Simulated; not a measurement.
# K6Pd2Cl4, PBE with spin-orbit coupling: a self-consistent calculation at fixed positions

Program: an electronic-structure code (development build), plane waves with its own PAW datasets. The cell is a known structure type with other elements put in, at an estimated volume. It was generated, and needn't be a real material.

## Input

Lengths are in Å, energies in eV and positions fractional. Keys for the starting density, mixing and convergence are left out.

```yaml
crystal:
  lattice:
    - [4.409194, 2.545645, 5.972692]
    - [-4.409194, 2.545645, 5.972692]
    - [0.0, -5.091299, 5.972692]
  atoms:
    - { symbol: K, position: [0.9617, 0.5383, 0.25] }
    - { symbol: K, position: [0.25, 0.9617, 0.5383] }
    - { symbol: K, position: [0.5383, 0.25, 0.9617] }
    - { symbol: K, position: [0.0383, 0.4617, 0.75] }
    - { symbol: K, position: [0.75, 0.0383, 0.4617] }
    - { symbol: K, position: [0.4617, 0.75, 0.0383] }
    - { symbol: Pd, position: [0.0, 0.0, 0.0] }
    - { symbol: Pd, position: [0.5, 0.5, 0.5] }
    - { symbol: Cl, position: [0.13329, 0.13329, 0.13329] }
    - { symbol: Cl, position: [0.36671, 0.36671, 0.36671] }
    - { symbol: Cl, position: [0.86671, 0.86671, 0.86671] }
    - { symbol: Cl, position: [0.63329, 0.63329, 0.63329] }
kpoints:
  mp_grid: { grid: [3, 3, 3], shift: [0.5, 0.5, 0.5] }
magnetization:
  noncollinear: true
  spin_orbit: true
scf:
  occupations: { method: fermi_dirac }
hamiltonian:
  pseudopotentials: { kind: paw_fr }
  xc: pbe
basis:
  ecutwfc: 420
```

## Result

- Free energy: -27506.2208 eV per cell, -2292.1851 eV per atom (its zero depends on the PAW datasets)
- Energy extrapolated to zero smearing: -27506.1450 eV per cell
- Valence electrons: 118
- k-points at the start of the run: 6
- Spin: spinor wavefunctions, with every site's spin moment under 0.01 μB

Electrons near each atom are the smooth valence density's integral over a sphere (radii in Å: K 1.40, Pd 1.40, Cl 1.28). The spheres may overlap, only waves up to 11 Å⁻¹ are summed, and the values aren't ionic charges.

| Atom | Electrons |
|---|---|
| K 1 | 7.82 |
| K 2 | 7.82 |
| K 3 | 7.82 |
| K 4 | 7.82 |
| K 5 | 7.82 |
| K 6 | 7.82 |
| Pd 7 | 17.26 |
| Pd 8 | 17.26 |
| Cl 9 | 6.24 |
| Cl 10 | 6.24 |
| Cl 11 | 6.24 |
| Cl 12 | 6.24 |

Long-wave Fourier components of the smooth valence density, as its integral over the cell times exp(-iG·r), in electrons:

| h k l | d, Å | Re | Im |
|---|---|---|---|
| 0 1 1 | 5.812 | 21.9 | 0.00 |
| 1 0 1 | 5.812 | 21.9 | 0.00 |
| 1 1 0 | 5.812 | 21.9 | 0.00 |
| 0 1 -1 | 4.409 | 32.1 | 0.00 |
| 1 0 -1 | 4.409 | 32.1 | 0.00 |
| 1 -1 0 | 4.409 | 32.1 | 0.00 |
| 1 1 2 | 3.864 | 15.7 | 0.00 |
| 1 2 1 | 3.864 | 15.7 | 0.00 |
| 2 1 1 | 3.864 | 15.7 | 0.00 |
| 0 1 2 | 3.547 | 27.7 | 0.00 |
| 1 0 2 | 3.547 | -27.7 | 0.00 |
| 0 2 1 | 3.547 | -27.7 | 0.00 |
| 1 2 0 | 3.547 | 27.7 | 0.00 |
| 2 0 1 | 3.547 | 27.7 | 0.00 |

This state isn't known to be the ground state.
